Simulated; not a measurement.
# AuSbMn, PBE: a self-consistent calculation at fixed positions

Program: an electronic-structure code (development build), plane waves with its own PAW datasets. The cell is a known structure type with other elements put in, at an estimated volume. It was generated, and needn't be a real material.

## Input

Lengths are in Å, energies in eV and positions fractional. Keys for the starting density, mixing and convergence are left out.

```yaml
crystal:
  lattice:
    - [0.0, 3.212868, 3.212868]
    - [3.212868, 0.0, 3.212868]
    - [3.212868, 3.212868, 0.0]
  atoms:
    - { symbol: Au, position: [0.5, 0.5, 0.5] }
    - { symbol: Sb, position: [0.0, 0.0, 0.0] }
    - { symbol: Mn, position: [0.25, 0.25, 0.25] }
kpoints:
  mp_grid: { grid: [5, 5, 5], shift: [0.0, 0.0, 0.0] }
magnetization:
  spin_polarized: false
scf:
  occupations: { method: fermi_dirac }
  lower_state_search: "off"
hamiltonian:
  pseudopotentials: { kind: paw }
  xc: pbe
basis:
  ecutwfc: 420
```

## Result

- Free energy: -23531.3656 eV per cell, -7843.7885 eV per atom (its zero depends on the PAW datasets)
- Energy extrapolated to zero smearing: -23531.2782 eV per cell
- Valence electrons: 49
- k-points at the start of the run: 10
- Spin: not polarised

Electrons near each atom are the smooth valence density's integral over a sphere (radii in Å: Au 1.40, Sb 1.40, Mn 1.40). The spheres may overlap, only waves up to 11 Å⁻¹ are summed, and the values aren't ionic charges.

| Atom | Electrons |
|---|---|
| Au 1 | 17.75 |
| Sb 2 | 13.02 |
| Mn 3 | 14.33 |

Long-wave Fourier components of the smooth valence density, as its integral over the cell times exp(-iG·r), in electrons:

| h k l | d, Å | Re | Im |
|---|---|---|---|
| 0 0 1 | 3.710 | -3.37 | -11.6 |
| 0 1 0 | 3.710 | -3.37 | -11.6 |
| 1 0 0 | 3.710 | -3.37 | -11.6 |
| 1 1 1 | 3.710 | -3.37 | 11.6 |
| 0 1 1 | 3.213 | 10.9 | 0.00 |
| 1 0 1 | 3.213 | 10.9 | 0.00 |
| 1 1 0 | 3.213 | 10.9 | 0.00 |
| 0 1 -1 | 2.272 | 23.8 | 0.00 |
| 1 0 -1 | 2.272 | 23.8 | 0.00 |
| 1 1 2 | 2.272 | 23.8 | 0.00 |
| 1 2 1 | 2.272 | 23.8 | 0.00 |
| 1 -1 0 | 2.272 | 23.8 | 0.00 |
| 2 1 1 | 2.272 | 23.8 | 0.00 |
| 0 1 2 | 1.937 | -1.06 | 7.20 |

This state isn't known to be the ground state.
